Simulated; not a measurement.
# B2V2, a composed functional: a self-consistent calculation at fixed positions

Program: an electronic-structure code (development build), plane waves with its own PAW datasets. The cell is strained, with displaced atoms. It was generated, and needn't be a real material.

## Input

Lengths are in Å, energies in eV and positions fractional. Keys for the starting density, mixing and convergence are left out.

```yaml
crystal:
  lattice:
    - [3.135308, -0.053572, 0.023145]
    - [1.638248, -4.145834, -0.032033]
    - [-0.022249, -0.03181, -2.99114]
  atoms:
    - { symbol: B, position: [0.494574, 0.117656, 0.752411] }
    - { symbol: B, position: [0.538138, 0.903774, 0.297674] }
    - { symbol: V, position: [0.158367, 0.696624, 0.721547] }
    - { symbol: V, position: [0.811003, 0.293916, 0.267617] }
kpoints:
  mp_grid: { grid: [4, 3, 4], shift: [0, 0, 0] }
magnetization:
  spin_polarized: false
scf:
  occupations: { method: fermi_dirac }
hamiltonian:
  pseudopotentials: { kind: paw }
  xc:
    exchange: hjs_pbesol
    correlation: pbesol
    exx: { coeff: 0.226, omega: 0.178 }
basis:
  ecutwfc: 420
```

## Result

The hybrid ran on the mesh above. Its free energy and density were then corrected to a 6×5×6 mesh, by adding the change that a PBEsol run showed between the two meshes.

- Free energy: -6092.4209 eV per cell, -1523.1052 eV per atom (its zero depends on the PAW datasets)
- Valence electrons: 32
- k-points at the start of the run: 26
- Spin: not polarised

Electrons near each atom are the smooth valence density's integral over a sphere (radii in Å: B 1.15, V 1.40). The spheres may overlap, only waves up to 11 Å⁻¹ are summed, and the values aren't ionic charges.

| Atom | Electrons |
|---|---|
| B 1 | 3.40 |
| B 2 | 3.35 |
| V 3 | 12.60 |
| V 4 | 12.72 |

Long-wave Fourier components of the smooth valence density, as the integral over the cell of the density times exp(-iG·r), in electrons:

| h k l | d, Å | Re | Im |
|---|---|---|---|
| 0 1 0 | 4.117 | -2.95 | -0.40 |
| 0 0 1 | 2.990 | -2.86 | -0.03 |
| 1 1 0 | 2.963 | 9.28 | 1.92 |
| 1 0 0 | 2.896 | 4.77 | 1.03 |
| 0 1 1 | 2.445 | -11.6 | -1.04 |
| 0 1 -1 | 2.395 | 12.1 | -0.20 |
| 1 1 -1 | 2.112 | 7.90 | 0.65 |
| 1 0 -1 | 2.103 | -11.1 | -0.69 |
| 1 2 0 | 2.101 | -10.8 | -1.53 |
| 1 1 1 | 2.098 | -9.80 | -1.35 |
| 0 2 0 | 2.058 | -9.16 | -0.61 |
| 1 0 1 | 2.058 | 9.60 | 1.11 |
| 1 -1 0 | 2.030 | -12.0 | -0.72 |
| 1 2 1 | 1.724 | -3.33 | -0.43 |

This state isn't known to be the ground state.
